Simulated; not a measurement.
# Li2GeAsO6, revPBE: a self-consistent calculation at fixed positions

Program: an electronic-structure code (development build), plane waves with its own PAW datasets. The cell is a known structure type with other elements put in, then strained and with its atoms displaced. It was generated, and needn't be a real material.

## Input

Lengths are in Å, energies in eV and positions fractional. Keys for the starting density, mixing and convergence are left out.

```yaml
crystal:
  lattice:
    - [2.556147, 4.286692, -0.004279]
    - [-2.446887, 4.22361, -0.089709]
    - [0.045288, -2.888667, 4.63383]
  atoms:
    - { symbol: Li, position: [0.288469, 0.281263, 0.899993] }
    - { symbol: Li, position: [0.033168, 0.085064, 0.114232] }
    - { symbol: Ge, position: [0.485458, 0.486296, 0.496561] }
    - { symbol: As, position: [0.866503, 0.840272, 0.489089] }
    - { symbol: O, position: [0.898872, 0.600151, 0.70688] }
    - { symbol: O, position: [0.207898, 0.87057, 0.725227] }
    - { symbol: O, position: [0.59955, 0.277939, 0.741701] }
    - { symbol: O, position: [0.085634, 0.478336, 0.252591] }
    - { symbol: O, position: [0.730239, 0.085453, 0.257793] }
    - { symbol: O, position: [0.458875, 0.654656, 0.245371] }
kpoints:
  mp_grid: { grid: [4, 5, 4], shift: [0.0, 0.5, 0.5] }
magnetization:
  spin_polarized: false
scf:
  occupations: { method: fermi_dirac }
  lower_state_search: "off"
hamiltonian:
  pseudopotentials: { kind: paw }
  xc: revpbe
basis:
  ecutwfc: 420
```

## Result

- Free energy: -12979.8183 eV per cell, -1297.9818 eV per atom (its zero depends on the PAW datasets)
- Energy extrapolated to zero smearing: -12979.7084 eV per cell
- Valence electrons: 71
- k-points at the start of the run: 40
- Spin: not polarised

Electrons near each atom are the smooth valence density's integral over a sphere (radii in Å: Li 1.40, Ge 1.40, As 1.40, O 0.95). The spheres may overlap, only waves up to 11 Å⁻¹ are summed, and the values aren't ionic charges.

| Atom | Electrons |
|---|---|
| Li 1 | 3.43 |
| Li 2 | 3.44 |
| Ge 3 | 14.70 |
| As 4 | 16.06 |
| O 5 | 5.60 |
| O 6 | 5.94 |
| O 7 | 5.68 |
| O 8 | 5.86 |
| O 9 | 5.73 |
| O 10 | 5.61 |

Long-wave Fourier components of the smooth valence density, as its integral over the cell times exp(-iG·r), in electrons:

| h k l | d, Å | Re | Im |
|---|---|---|---|
| 0 0 1 | 4.599 | -22.6 | -1.47 |
| 1 0 0 | 4.180 | -1.46 | 7.30 |
| 1 1 -1 | 4.091 | -9.02 | -13.3 |
| 0 1 0 | 4.025 | -8.38 | 8.08 |
| 0 1 -1 | 3.695 | 5.42 | -12.1 |
| 1 0 -1 | 3.655 | 1.43 | -9.83 |
| 1 1 0 | 3.584 | 11.0 | 16.0 |
| 1 0 1 | 2.731 | 4.13 | -7.78 |
| 1 1 -2 | 2.710 | 6.25 | 8.89 |
| 0 1 1 | 2.628 | 5.52 | -9.02 |
| 1 -1 0 | 2.500 | 11.3 | -2.24 |
| 2 1 -1 | 2.494 | 7.77 | -2.89 |
| 1 2 -1 | 2.439 | 8.31 | -2.28 |
| 0 1 -2 | 2.362 | -2.14 | 4.57 |

This state isn't known to be the ground state.
